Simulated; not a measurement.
# I3Tl2Ag2, a composed functional: a self-consistent calculation at fixed positions

Program: an electronic-structure code (development build), plane waves with its own PAW datasets. The cell is a crystal's, with a point defect. It was generated, and needn't be a real material.

## Input

Lengths are in Å, energies in eV and positions fractional. Keys for the starting density, mixing and convergence are left out.

```yaml
crystal:
  lattice:
    - [-4.008115, 4.227023, 3.736908]
    - [4.080553, -4.230357, 3.819407]
    - [3.978885, 4.201128, -3.740538]
  atoms:
    - { symbol: I, position: [0.673676, 0.137777, 0.824413] }
    - { symbol: I, position: [0.332133, 0.78206, 0.1383] }
    - { symbol: I, position: [0.784068, 0.652962, 0.47295] }
    - { symbol: Tl, position: [0.252136, 0.257534, 0.989195] }
    - { symbol: Tl, position: [0.74837, 0.737051, 0.008775] }
    - { symbol: Ag, position: [0.296245, 0.808302, 0.522036] }
    - { symbol: Ag, position: [0.780113, 0.256507, 0.491812] }
kpoints:
  mp_grid: { grid: [3, 3, 3], shift: [0.5, 0.0, 0.5] }
magnetization:
  spin_polarized: false
scf:
  occupations: { method: fermi_dirac }
  lower_state_search: "off"
hamiltonian:
  pseudopotentials: { kind: paw }
  xc: { exchange: rpbe, correlation: pbe }
basis:
  ecutwfc: 420
```

## Result

- Free energy: -60681.8538 eV per cell, -8668.8363 eV per atom (its zero depends on the PAW datasets)
- Energy extrapolated to zero smearing: -60681.8112 eV per cell
- Valence electrons: 115
- k-points at the start of the run: 14
- Spin: not polarised

Electrons near each atom are the smooth valence density's integral over a sphere (radii in Å: I 1.40, Tl 1.40, Ag 1.40). The spheres may overlap, only waves up to 11 Å⁻¹ are summed, and the values aren't ionic charges.

| Atom | Electrons |
|---|---|
| I 1 | 15.25 |
| I 2 | 15.14 |
| I 3 | 15.09 |
| Tl 4 | 11.17 |
| Tl 5 | 11.16 |
| Ag 6 | 18.17 |
| Ag 7 | 17.91 |

Long-wave Fourier components of the smooth valence density, as its integral over the cell times exp(-iG·r), in electrons:

| h k l | d, Å | Re | Im |
|---|---|---|---|
| 1 -1 0 | 5.845 | -30.2 | -2.13 |
| 0 0 1 | 5.804 | -10.6 | 1.01 |
| 0 1 -1 | 5.628 | -13.2 | -14.6 |
| 1 0 0 | 5.624 | -12.6 | 14.7 |
| 0 1 0 | 5.566 | 7.91 | 13.7 |
| 1 0 -1 | 5.459 | 4.95 | -14.8 |
| 1 -1 1 | 4.214 | 25.4 | 7.12 |
| 1 -1 -1 | 4.029 | 26.6 | 15.8 |
| 1 1 -1 | 3.778 | -7.59 | 16.6 |
| 1 -2 1 | 3.369 | 23.8 | -0.73 |
| 1 0 1 | 3.351 | -17.8 | -14.4 |
| 2 -1 0 | 3.343 | 19.5 | 2.77 |
| 0 1 -2 | 3.329 | -28.5 | 10.3 |
| 1 -2 0 | 3.306 | -27.3 | 1.71 |

This state isn't known to be the ground state.
